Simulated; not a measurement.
# SLu, PBE0 with spin-orbit coupling: a self-consistent calculation at fixed positions

Program: an electronic-structure code (development build), plane waves with its own PAW datasets. The cell is a known structure type with other elements put in, then strained and with its atoms displaced. It was generated, and needn't be a real material.

## Input

Lengths are in Å, energies in eV and positions fractional. Keys for the starting density, mixing and convergence are left out.

```yaml
crystal:
  lattice:
    - [-0.033808, 2.687088, 2.717815]
    - [2.685695, 0.039086, 2.64492]
    - [2.611341, 2.539839, 0.11344]
  atoms:
    - { symbol: S, position: [0.482748, 0.534514, 0.520784] }
    - { symbol: Lu, position: [0.022473, 0.976933, 0.978649] }
kpoints:
  mp_grid: { grid: [4, 4, 4], shift: [0, 0, 0] }
magnetization:
  noncollinear: true
  spin_orbit: true
scf:
  occupations: { method: fermi_dirac }
hamiltonian:
  pseudopotentials: { kind: paw_fr }
  xc: pbe0
basis:
  ecutwfc: 420
```

## Result

The hybrid ran on the mesh above. Its free energy and density were then corrected to a 6×6×6 mesh, by adding the change that a PBE run showed between the two meshes.

- Free energy: -15637.4312 eV per cell, -7818.7156 eV per atom (its zero depends on the PAW datasets)
- Valence electrons: 31
- k-points at the start of the run: 36
- Spin: spinor wavefunctions, with every site's spin moment under 0.01 μB

Electrons near each atom are the smooth valence density's integral over a sphere (radii in Å: S 1.32, Lu 1.40). The spheres may overlap, only waves up to 11 Å⁻¹ are summed, and the values aren't ionic charges.

| Atom | Electrons |
|---|---|
| S 1 | 5.72 |
| Lu 2 | 23.17 |

Long-wave Fourier components of the smooth valence density, as the integral over the cell of the density times exp(-iG·r), in electrons:

| h k l | d, Å | Re | Im |
|---|---|---|---|
| 1 0 0 | 3.132 | 14.6 | -2.82 |
| 1 1 1 | 3.079 | 14.6 | 3.10 |
| 0 1 0 | 3.015 | 14.5 | 3.11 |
| 0 0 1 | 2.903 | 14.2 | 2.61 |
| 0 1 1 | 2.663 | 17.3 | 3.69 |
| 1 1 0 | 2.619 | 17.8 | -0.16 |
| 1 0 1 | 2.587 | 17.6 | -0.15 |
| 2 1 1 | 1.911 | 12.6 | -0.13 |
| 1 -1 0 | 1.896 | 11.9 | -3.11 |
| 1 2 1 | 1.884 | 11.8 | 2.99 |
| 1 0 -1 | 1.851 | 11.6 | -2.98 |
| 1 1 2 | 1.818 | 11.3 | 2.83 |
| 0 1 -1 | 1.778 | 11.4 | 0.08 |
| 1 -1 -1 | 1.622 | 8.80 | -3.97 |

This state isn't known to be the ground state.
